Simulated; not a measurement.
# SbNaF6, a composed functional: a self-consistent calculation at fixed positions

Program: an electronic-structure code (development build), plane waves with its own PAW datasets. The cell is a known structure type with other elements put in, at an estimated volume, with no exact symmetry. It was generated, and needn't be a real material.

## Input

Lengths are in Å, energies in eV and positions fractional. Keys for the starting density, mixing and convergence are left out.

```yaml
crystal:
  lattice:
    - [0.07444488, 4.30487811, 4.30076335]
    - [4.33368648, 0.03696002, 4.33824821]
    - [4.31267785, 4.32135434, 0.05796865]
  atoms:
    - { symbol: Sb, position: [0.009301, 0.997912, 0.990974] }
    - { symbol: Na, position: [0.507086, 0.497648, 0.498172] }
    - { symbol: F, position: [0.803702, 0.213963, 0.219496] }
    - { symbol: F, position: [0.219215, 0.787106, 0.233568] }
    - { symbol: F, position: [0.215436, 0.783808, 0.773333] }
    - { symbol: F, position: [0.768023, 0.216761, 0.797783] }
    - { symbol: F, position: [0.20909, 0.230762, 0.791443] }
    - { symbol: F, position: [0.753625, 0.784046, 0.240097] }
kpoints:
  mp_grid: { grid: [2, 2, 2], shift: [0, 0, 0] }
magnetization:
  spin_polarized: false
scf:
  occupations: { method: fermi_dirac, width: 0.0152 }
hamiltonian:
  pseudopotentials: { kind: paw }
  xc:
    exchange: pbe
    correlation: pbe
    exx: { coeff: 0.228, omega: 0.314 }
basis:
  ecutwfc: 420
```

## Result

The hybrid ran on the mesh above. Its free energy and density were then corrected to a 4×4×4 mesh, by adding the change that a PBE run showed between the two meshes.

- Free energy: -12826.8840 eV per cell, -1603.3605 eV per atom (its zero depends on the PAW datasets)
- Valence electrons: 66
- k-points at the start of the run: 8
- Spin: not polarised

Electrons near each atom are the smooth valence density's integral over a sphere (radii in Å: Sb 1.40, Na 1.40, F 0.96). The spheres may overlap, only waves up to 11 Å⁻¹ are summed, and the values aren't ionic charges.

| Atom | Electrons |
|---|---|
| Sb 1 | 14.18 |
| Na 2 | 8.22 |
| F 3 | 6.77 |
| F 4 | 6.74 |
| F 5 | 6.78 |
| F 6 | 6.78 |
| F 7 | 6.79 |
| F 8 | 6.72 |

Long-wave Fourier components of the smooth valence density, as its integral over the cell times exp(-iG·r), in electrons:

| h k l | d, Å | Re | Im |
|---|---|---|---|
| 1 1 1 | 5.019 | 8.83 | 0.01 |
| 0 1 0 | 4.962 | 11.6 | -0.08 |
| 0 0 1 | 4.930 | 10.5 | 0.03 |
| 1 0 0 | 4.904 | 11.0 | -0.16 |
| 1 0 1 | 4.294 | 31.4 | 0.19 |
| 1 1 0 | 4.290 | 31.2 | -1.87 |
| 0 1 1 | 4.285 | 31.4 | -2.66 |
| 1 2 1 | 3.066 | 5.39 | 0.31 |
| 1 1 2 | 3.052 | 5.38 | 0.99 |
| 2 1 1 | 3.042 | 5.00 | -2.44 |
| 0 1 -1 | 3.028 | 5.88 | -1.96 |
| 1 -1 0 | 3.015 | 6.25 | 0.90 |
| 1 0 -1 | 2.998 | 5.93 | -1.30 |
| 1 2 2 | 2.611 | -0.76 | 0.10 |

This state isn't known to be the ground state.
